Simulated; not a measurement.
# P4O10, PBEsol: a self-consistent calculation at fixed positions

Program: an electronic-structure code (development build), plane waves with its own PAW datasets. The cell is a known structure type with other elements put in, at an estimated volume, with no exact symmetry. It was generated, and needn't be a real material.

## Input

Lengths are in Å, energies in eV and positions fractional. Keys for the starting density, mixing and convergence are left out.

```yaml
crystal:
  lattice:
    - [-0.0011415, 4.11565732, 2.67159489]
    - [0.00538307, -4.11814081, 2.67542238]
    - [8.27472884, -0.00531658, -2.66693721]
  atoms:
    - { symbol: P, position: [0.351875, 0.004624, 0.350224] }
    - { symbol: P, position: [0.64036, 0.975686, 0.655787] }
    - { symbol: P, position: [0.752511, 0.935132, 0.162228] }
    - { symbol: P, position: [0.754385, 0.599999, 0.839103] }
    - { symbol: O, position: [0.506353, 0.343007, 0.39121] }
    - { symbol: O, position: [0.978572, 0.118034, 0.610351] }
    - { symbol: O, position: [0.844962, 0.189577, 0.095896] }
    - { symbol: O, position: [0.084799, 0.758232, 0.885743] }
    - { symbol: O, position: [0.450486, 0.816125, 0.239103] }
    - { symbol: O, position: [0.607323, 0.243166, 0.769739] }
    - { symbol: O, position: [0.986856, 0.843115, 0.275372] }
    - { symbol: O, position: [0.578011, 0.715075, 0.718573] }
    - { symbol: O, position: [0.36492, 0.839915, 0.49369] }
    - { symbol: O, position: [0.611126, 0.607825, 0.008572] }
kpoints:
  mp_grid: { grid: [4, 4, 2], shift: [0.5, 0.5, 0.5] }
magnetization:
  spin_polarized: false
scf:
  occupations: { method: fermi_dirac }
  lower_state_search: "off"
hamiltonian:
  pseudopotentials: { kind: paw }
  xc: pbesol
basis:
  ecutwfc: 420
```

## Result

- Free energy: -8568.3354 eV per cell, -612.0240 eV per atom (its zero depends on the PAW datasets)
- Energy extrapolated to zero smearing: -8568.3354 eV per cell
- Valence electrons: 80
- k-points at the start of the run: 16
- Spin: not polarised

Electrons near each atom are the smooth valence density's integral over a sphere (radii in Å: P 1.39, O 0.95). The spheres may overlap, only waves up to 11 Å⁻¹ are summed, and the values aren't ionic charges.

| Atom | Electrons |
|---|---|
| P 1 | 9.73 |
| P 2 | 9.24 |
| P 3 | 8.71 |
| P 4 | 9.19 |
| O 5 | 5.85 |
| O 6 | 5.64 |
| O 7 | 5.92 |
| O 8 | 5.90 |
| O 9 | 6.04 |
| O 10 | 6.03 |
| O 11 | 5.96 |
| O 12 | 6.20 |
| O 13 | 5.99 |
| O 14 | 5.80 |

Long-wave Fourier components of the smooth valence density, as its integral over the cell times exp(-iG·r), in electrons:

| h k l | d, Å | Re | Im |
|---|---|---|---|
| 0 0 1 | 8.277 | -1.16 | 0.03 |
| 0 1 0 | 4.332 | 11.5 | 11.8 |
| 0 1 -1 | 4.328 | -10.7 | 10.3 |
| 1 0 0 | 4.327 | -11.3 | 11.7 |
| 1 0 -1 | 4.326 | 12.7 | 10.9 |
| 0 0 2 | 4.138 | -8.54 | 0.41 |
| 1 -1 0 | 4.117 | 0.28 | 0.02 |
| 1 -1 -1 | 3.688 | 1.80 | -1.66 |
| 1 -1 1 | 3.684 | 2.10 | 0.23 |
| 0 1 1 | 3.485 | -5.67 | -1.21 |
| 1 0 1 | 3.480 | 0.64 | 9.17 |
| 1 0 -2 | 3.478 | -7.26 | 0.11 |
| 0 1 -2 | 3.477 | 0.57 | 4.97 |
| 1 -1 -2 | 2.921 | -22.1 | 2.75 |

This state isn't known to be the ground state.
